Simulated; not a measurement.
# W3B6, a composed functional: a self-consistent calculation at fixed positions

Program: an electronic-structure code (development build), plane waves with its own PAW datasets. The cell is a slab in vacuum. It was generated, and needn't be a real material.

## Input

Lengths are in Å, energies in eV and positions fractional. Keys for the starting density, mixing and convergence are left out.

```yaml
crystal:
  lattice:
    - [3.024357, 0.0, 0.0]
    - [0.023313, 3.031389, 0.0]
    - [0.0, 0.0, 23.72919922]
  atoms:
    - { symbol: W, position: [0.006377, 0.945865, 0.35820846] }
    - { symbol: W, position: [0.480052, 0.025683, 0.46428753] }
    - { symbol: W, position: [0.03437, 0.995298, 0.57282572] }
    - { symbol: B, position: [0.449982, 0.431328, 0.40177906] }
    - { symbol: B, position: [0.001299, 0.510075, 0.50295613] }
    - { symbol: B, position: [0.413706, 0.472462, 0.60532617] }
    - { symbol: B, position: [0.908986, 0.573294, 0.43423438] }
    - { symbol: B, position: [0.427028, 0.442839, 0.54485304] }
    - { symbol: B, position: [0.949041, 0.594558, 0.64179154] }
kpoints:
  mp_grid: { grid: [6, 6, 1], shift: [0.5, 0.0, 0.0] }
magnetization:
  spin_polarized: false
scf:
  occupations: { method: fermi_dirac }
  lower_state_search: "off"
hamiltonian:
  pseudopotentials: { kind: paw }
  xc:
    exchange: { pbe: { weight: 1.0, kappa: 1.237, mu: 0.2297 } }
    correlation: lda
efield:
  axis: 3
  dipole_correction: true
basis:
  ecutwfc: 420
```

## Result

- Free energy: -32441.7047 eV per cell, -3604.6339 eV per atom (its zero depends on the PAW datasets)
- Energy extrapolated to zero smearing: -32441.6281 eV per cell
- Valence electrons: 60
- k-points at the start of the run: 18
- Spin: not polarised

Electrons near each atom are the smooth valence density's integral over a sphere (radii in Å: W 1.40, B 1.15). The spheres may overlap, only waves up to 11 Å⁻¹ are summed, and the values aren't ionic charges.

| Atom | Electrons |
|---|---|
| W 1 | 12.53 |
| W 2 | 13.49 |
| W 3 | 13.65 |
| B 4 | 3.84 |
| B 5 | 3.87 |
| B 6 | 4.09 |
| B 7 | 4.07 |
| B 8 | 4.35 |
| B 9 | 2.98 |

Long-wave Fourier components of the smooth valence density, as its integral over the cell times exp(-iG·r), in electrons:

| h k l | d, Å | Re | Im |
|---|---|---|---|
| 0 0 1 | 23.729 | -49.7 | -5.62 |
| 0 0 2 | 11.865 | 25.6 | 5.86 |
| 0 0 3 | 7.910 | -2.19 | -0.50 |
| 0 0 4 | 5.932 | -9.43 | -5.48 |
| 0 0 5 | 4.746 | 8.68 | 6.53 |
| 0 0 6 | 3.955 | -2.88 | -1.15 |
| 0 0 7 | 3.390 | -0.23 | -7.25 |
| 0 1 0 | 3.031 | 13.7 | 1.56 |
| 1 0 0 | 3.024 | 7.12 | -3.67 |
| 0 1 1 | 3.007 | -10.1 | -5.01 |
| 0 1 -1 | 3.007 | -12.4 | 3.95 |
| 1 0 1 | 3.000 | -3.20 | 2.66 |
| 1 0 -1 | 3.000 | -4.58 | 3.87 |
| 0 0 8 | 2.966 | -1.83 | 13.4 |

This state isn't known to be the ground state.
